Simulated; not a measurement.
# Cr2Cu2Se4, r2SCAN: a self-consistent calculation at fixed positions

Program: an electronic-structure code (development build), plane waves with its own PAW datasets. The cell is a known structure type with other elements put in, at an estimated volume. It was generated, and needn't be a real material.

## Input

Lengths are in Å, energies in eV and positions fractional. Keys for the starting density, mixing and convergence are left out.

```yaml
crystal:
  lattice:
    - [0.0, 5.545973, 0.0]
    - [5.545973, 0.0, 0.0]
    - [2.772987, 2.772987, -5.547895]
  atoms:
    - { symbol: Cr, position: [0.5, 0.5, 0.0] }
    - { symbol: Cr, position: [0.25, 0.75, 0.5] }
    - { symbol: Cu, position: [0.0, 0.0, 0.0] }
    - { symbol: Cu, position: [0.75, 0.25, 0.5] }
    - { symbol: Se, position: [0.375, 0.345, 0.75] }
    - { symbol: Se, position: [0.655, 0.125, 0.25] }
    - { symbol: Se, position: [0.875, 0.905, 0.75] }
    - { symbol: Se, position: [0.095, 0.625, 0.25] }
kpoints:
  mp_grid: { grid: [4, 4, 3], shift: [0.5, 0.5, 0.5] }
magnetization:
  spin_polarized: false
scf:
  occupations: { method: cold, width: 0.0335 }
  lower_state_search: "off"
hamiltonian:
  pseudopotentials: { kind: paw }
  xc: r2scan
basis:
  ecutwfc: 500
```

## Result

- Free energy: -41939.4340 eV per cell, -5242.4293 eV per atom (its zero depends on the PAW datasets)
- Energy extrapolated to zero smearing: -41939.4339 eV per cell
- Valence electrons: 130
- k-points at the start of the run: 16
- Spin: not polarised

Electrons near each atom are the smooth valence density's integral over a sphere (radii in Å: Cr 1.40, Cu 1.40, Se 1.40). The spheres may overlap, only waves up to 11 Å⁻¹ are summed, and the values aren't ionic charges.

| Atom | Electrons |
|---|---|
| Cr 1 | 13.09 |
| Cr 2 | 13.09 |
| Cu 3 | 18.86 |
| Cu 4 | 18.86 |
| Se 5 | 15.23 |
| Se 6 | 15.23 |
| Se 7 | 15.23 |
| Se 8 | 15.23 |

Long-wave Fourier components of the smooth valence density, as its integral over the cell times exp(-iG·r), in electrons:

| h k l | d, Å | Re | Im |
|---|---|---|---|
| 0 1 1 | 4.961 | 8.87 | 8.87 |
| 0 1 0 | 4.961 | 8.87 | -8.87 |
| 1 0 0 | 4.961 | 8.87 | 8.87 |
| 1 0 1 | 4.961 | 8.87 | -8.87 |
| 1 1 0 | 3.202 | 49.3 | 44.6 |
| 1 1 2 | 3.202 | 49.3 | -44.6 |
| 1 -1 1 | 3.202 | 49.3 | 44.6 |
| 1 -1 -1 | 3.202 | 49.3 | -44.6 |
| 0 1 2 | 3.077 | 2.32 | -2.32 |
| 0 1 -1 | 3.077 | 2.32 | 2.32 |
| 1 0 2 | 3.077 | 2.32 | 2.32 |
| 1 0 -1 | 3.077 | 2.32 | -2.32 |
| 0 0 2 | 2.774 | 4.62 | 0.00 |
| 0 2 1 | 2.773 | 5.98 | 0.00 |

This state isn't known to be the ground state.
